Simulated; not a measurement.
# IrTm, a composed functional: a self-consistent calculation at fixed positions

Program: an electronic-structure code (development build), plane waves with its own PAW datasets. The cell matches entry 2310187 of the Crystallography Open Database, at 0.988 times its volume per atom.

## Input

Lengths are in Å, energies in eV and positions fractional. Keys for the starting density, mixing and convergence are left out.

```yaml
crystal:
  lattice:
    - [3.33896376, 0.0, 0.0]
    - [0.0, 3.33896376, 0.0]
    - [0.0, 0.0, 3.33896376]
  atoms:
    - { symbol: Ir, position: [0.0, 0.0, 0.0], spin: 1.0 }
    - { symbol: Tm, position: [0.5, 0.5, 0.5], spin: -2.0 }
kpoints:
  mp_grid: { grid: [5, 5, 5], shift: [0, 0, 0] }
magnetization:
  spin_polarized: true
scf:
  occupations: { method: fermi_dirac }
hamiltonian:
  pseudopotentials: { kind: paw }
  xc:
    exchange: pbe
    correlation: pbe
    exx: { coeff: 0.332, omega: 0.289 }
basis:
  ecutwfc: 420
```

## Result

- Free energy: -24850.3907 eV per cell, -12425.1954 eV per atom (its zero depends on the PAW datasets)
- Energy extrapolated to zero smearing: -24850.3907 eV per cell
- Valence electrons: 40
- k-points at the start of the run: 10
- Spin: collinear
- Total spin moment of the cell: about -2.0 μB

Electrons near each atom are the smooth valence density's integral over a sphere (radii in Å: Ir 1.40, Tm 1.40). The spheres may overlap, only waves up to 11 Å⁻¹ are summed, and the values aren't ionic charges. The spin moments are the program's own, from other spheres that don't overlap.

| Atom | Electrons | Spin moment, μB |
|---|---|---|
| Ir 1 | 16.06 | 0.03 |
| Tm 2 | 20.92 | -2.02 |

Long-wave Fourier components of the smooth valence density, as its integral over the cell times exp(-iG·r), in electrons:

| h k l | d, Å | Re | Im |
|---|---|---|---|
| 0 0 1 | 3.339 | -5.49 | 0.00 |
| 0 1 0 | 3.339 | -5.49 | 0.00 |
| 1 0 0 | 3.339 | -5.50 | 0.00 |
| 0 1 1 | 2.361 | 20.6 | 0.00 |
| 0 1 -1 | 2.361 | 20.6 | 0.00 |
| 1 0 1 | 2.361 | 20.6 | 0.00 |
| 1 0 -1 | 2.361 | 20.6 | 0.00 |
| 1 1 0 | 2.361 | 20.6 | 0.00 |
| 1 -1 0 | 2.361 | 20.6 | 0.00 |
| 1 1 1 | 1.928 | -5.83 | 0.00 |
| 1 1 -1 | 1.928 | -5.84 | 0.00 |
| 1 -1 1 | 1.928 | -5.84 | 0.00 |
| 1 -1 -1 | 1.928 | -5.83 | 0.00 |
| 0 0 2 | 1.669 | 13.1 | 0.00 |

This state isn't known to be the ground state. An open f shell has many self-consistent states, and a run often ends in a higher one.
